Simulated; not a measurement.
# Y2Ag4Ni, a composed functional: a self-consistent calculation at fixed positions

Program: an electronic-structure code (development build), plane waves with its own PAW datasets. The cell is a crystal's, with a point defect. It was generated, and needn't be a real material.

## Input

Lengths are in Å, energies in eV and positions fractional. Keys for the starting density, mixing and convergence are left out.

```yaml
crystal:
  lattice:
    - [-2.540474, 4.14691, 4.153762]
    - [5.083118, -0.00069, 0.002014]
    - [2.539348, 4.153018, -4.160539]
  atoms:
    - { symbol: "Y", position: [0.304401, 0.05878, 0.205699] }
    - { symbol: "Y", position: [0.696654, 0.957061, 0.807233] }
    - { symbol: Ag, position: [0.267054, 0.330776, 0.60454] }
    - { symbol: Ag, position: [0.91823, 0.3456, 0.22706] }
    - { symbol: Ag, position: [0.721509, 0.681346, 0.367921] }
    - { symbol: Ag, position: [0.124607, 0.690637, 0.786508] }
    - { symbol: Ni, position: [0.392721, 0.647361, 0.070014] }
kpoints:
  mp_grid: { grid: [3, 4, 3], shift: [0.5, 0.0, 0.0] }
magnetization:
  spin_polarized: false
scf:
  occupations: { method: fermi_dirac, width: 0.0473 }
  lower_state_search: "off"
hamiltonian:
  pseudopotentials: { kind: paw }
  xc: { exchange: r2scan, correlation: pbe }
basis:
  ecutwfc: 500
```

## Result

- Free energy: -43976.3214 eV per cell, -6282.3316 eV per atom (its zero depends on the PAW datasets)
- Energy extrapolated to zero smearing: -43976.3067 eV per cell
- Valence electrons: 116
- k-points at the start of the run: 19
- Spin: not polarised

Electrons near each atom are the smooth valence density's integral over a sphere (radii in Å: Y 1.40, Ag 1.40, Ni 1.38). The spheres may overlap, only waves up to 11 Å⁻¹ are summed, and the values aren't ionic charges.

| Atom | Electrons |
|---|---|
| Y 1 | 8.69 |
| Y 2 | 8.74 |
| Ag 3 | 17.98 |
| Ag 4 | 17.98 |
| Ag 5 | 18.01 |
| Ag 6 | 18.11 |
| Ni 7 | 17.89 |

Long-wave Fourier components of the smooth valence density, as its integral over the cell times exp(-iG·r), in electrons:

| h k l | d, Å | Re | Im |
|---|---|---|---|
| 0 0 1 | 5.880 | 1.91 | -9.77 |
| 1 0 0 | 5.870 | 3.18 | -14.2 |
| 0 1 0 | 4.339 | -24.2 | 14.0 |
| 1 -1 -1 | 4.336 | -26.5 | 15.0 |
| 1 -1 0 | 4.335 | 0.51 | 18.4 |
| 0 1 1 | 4.334 | -3.45 | 21.4 |
| 1 0 -1 | 4.158 | -26.7 | -11.4 |
| 1 0 1 | 4.150 | 16.5 | -4.08 |
| 0 1 -1 | 3.003 | 6.99 | 5.84 |
| 1 -1 -2 | 3.001 | 6.89 | 11.0 |
| 1 -1 1 | 3.001 | -21.0 | 8.44 |
| 1 1 0 | 3.000 | -9.82 | -4.14 |
| 0 1 2 | 2.999 | -27.0 | 10.9 |
| 2 -1 -1 | 2.999 | -13.6 | -6.87 |

This state isn't known to be the ground state.
